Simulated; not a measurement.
# GdCl4, a composed functional: a self-consistent calculation at fixed positions

Program: an electronic-structure code (development build), plane waves with its own PAW datasets. The system is an isolated atom, molecule or cluster in a periodic box.

## Input

Lengths are in Å, energies in eV and positions fractional. Keys for the starting density, mixing and convergence are left out.

```yaml
crystal:
  lattice:
    - [14.032473, 0.0, 0.0]
    - [0.0, 14.032473, 0.0]
    - [0.0, 0.0, 14.032473]
  atoms:
    - { symbol: Gd, position: [0.5, 0.5, 0.5] }
    - { symbol: Cl, position: [0.620112664, 0.620112664, 0.620112664] }
    - { symbol: Cl, position: [0.620112664, 0.379887336, 0.379887336] }
    - { symbol: Cl, position: [0.379887336, 0.620112664, 0.379887336] }
    - { symbol: Cl, position: [0.379887336, 0.379887336, 0.620112664] }
kpoints:
  mp_grid: { grid: [1, 1, 1], shift: [0, 0, 0] }
magnetization:
  spin_polarized: false
scf:
  occupations: { method: fermi_dirac, width: 0.0197 }
hamiltonian:
  pseudopotentials: { kind: paw }
  xc:
    exchange: pbe
    correlation: pbe
    exx: [{ coeff: 0.256, omega: 0.538 }, { coeff: 0.037 }]
basis:
  ecutwfc: 420
```

## Result

- Free energy: -13649.6544 eV per cell, -2729.9309 eV per atom (its zero depends on the PAW datasets)
- Valence electrons: 46
- Spin: not polarised

Electrons near each atom are the smooth valence density's integral over a sphere (radii in Å: Gd 1.40, Cl 1.28). The spheres may overlap, only waves up to 11 Å⁻¹ are summed, and the values aren't ionic charges.

| Atom | Electrons |
|---|---|
| Gd 1 | 15.44 |
| Cl 2 | 6.05 |
| Cl 3 | 6.05 |
| Cl 4 | 6.04 |
| Cl 5 | 6.05 |

Long-wave Fourier components of the smooth valence density, as its integral over the cell times exp(-iG·r), in electrons:

| h k l | d, Å | Re | Im |
|---|---|---|---|
| 0 0 1 | 14.033 | -37.0 | 0.01 |
| 0 1 0 | 14.033 | -37.0 | -0.01 |
| 1 0 0 | 14.033 | -37.0 | 0.01 |
| 0 1 1 | 9.922 | 30.5 | 0.00 |
| 0 1 -1 | 9.922 | 30.5 | 0.02 |
| 1 0 1 | 9.922 | 30.5 | -0.02 |
| 1 0 -1 | 9.922 | 30.5 | 0.00 |
| 1 1 0 | 9.922 | 30.5 | 0.00 |
| 1 -1 0 | 9.922 | 30.5 | -0.02 |
| 1 1 1 | 8.102 | -25.8 | -8.35 |
| 1 1 -1 | 8.102 | -25.8 | 8.35 |
| 1 -1 1 | 8.102 | -25.9 | 8.39 |
| 1 -1 -1 | 8.102 | -25.8 | -8.35 |
| 0 0 2 | 7.016 | 16.9 | 0.00 |

This state isn't known to be the ground state.
